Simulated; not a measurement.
# Ir2Bi4, PBEsol: a self-consistent calculation at fixed positions

Program: an electronic-structure code (development build), plane waves with its own PAW datasets. The cell is a known structure type with other elements put in, then strained and with its atoms displaced. It was generated, and needn't be a real material.

## Input

Lengths are in Å, energies in eV and positions fractional. Keys for the starting density, mixing and convergence are left out.

```yaml
crystal:
  lattice:
    - [-0.027137, 4.077169, -0.001133]
    - [6.50137, -2.081584, -0.044916]
    - [1.103027, -0.005539, -5.493863]
  atoms:
    - { symbol: Ir, position: [0.337708, 0.521235, 0.566766] }
    - { symbol: Ir, position: [0.791841, 0.559799, 0.339348] }
    - { symbol: Bi, position: [0.335675, 0.846751, 0.274606] }
    - { symbol: Bi, position: [0.541299, 0.087633, 0.723222] }
    - { symbol: Bi, position: [0.147975, 0.320865, 0.151354] }
    - { symbol: Bi, position: [0.906117, 0.678356, 0.817526] }
kpoints:
  mp_grid: { grid: [5, 3, 4], shift: [0.0, 0.0, 0.0] }
magnetization:
  spin_polarized: false
scf:
  occupations: { method: tetrahedron }
  lower_state_search: "off"
hamiltonian:
  pseudopotentials: { kind: paw }
  xc: pbesol
basis:
  ecutwfc: 420
```

## Result

- Free energy: -72562.2332 eV per cell, -12093.7055 eV per atom (its zero depends on the PAW datasets)
- Valence electrons: 94
- k-points at the start of the run: 31
- Spin: not polarised

Electrons near each atom are the smooth valence density's integral over a sphere (radii in Å: Ir 1.40, Bi 1.40). The spheres may overlap, only waves up to 11 Å⁻¹ are summed, and the values aren't ionic charges.

| Atom | Electrons |
|---|---|
| Ir 1 | 16.55 |
| Ir 2 | 16.62 |
| Bi 3 | 13.17 |
| Bi 4 | 12.76 |
| Bi 5 | 12.83 |
| Bi 6 | 12.96 |

Long-wave Fourier components of the smooth valence density, as its integral over the cell times exp(-iG·r), in electrons:

| h k l | d, Å | Re | Im |
|---|---|---|---|
| 0 1 0 | 6.351 | -21.6 | 11.2 |
| 0 0 1 | 5.486 | -12.7 | -5.14 |
| 0 1 1 | 4.646 | 12.4 | 1.31 |
| 1 -1 0 | 3.897 | -7.07 | -5.57 |
| 1 0 0 | 3.867 | -3.70 | -6.97 |
| 0 1 -1 | 3.788 | 9.53 | -12.5 |
| 1 -1 -1 | 3.274 | -1.75 | -0.91 |
| 1 0 1 | 3.258 | 4.84 | -4.56 |
| 0 2 0 | 3.176 | 8.16 | -9.64 |
| 1 -1 1 | 3.088 | 3.24 | -2.80 |
| 1 0 -1 | 3.071 | 17.3 | 7.35 |
| 0 2 1 | 3.029 | 2.52 | 10.7 |
| 1 -2 0 | 2.956 | -32.4 | 2.18 |
| 1 1 0 | 2.918 | -15.8 | 0.65 |

This state isn't known to be the ground state.
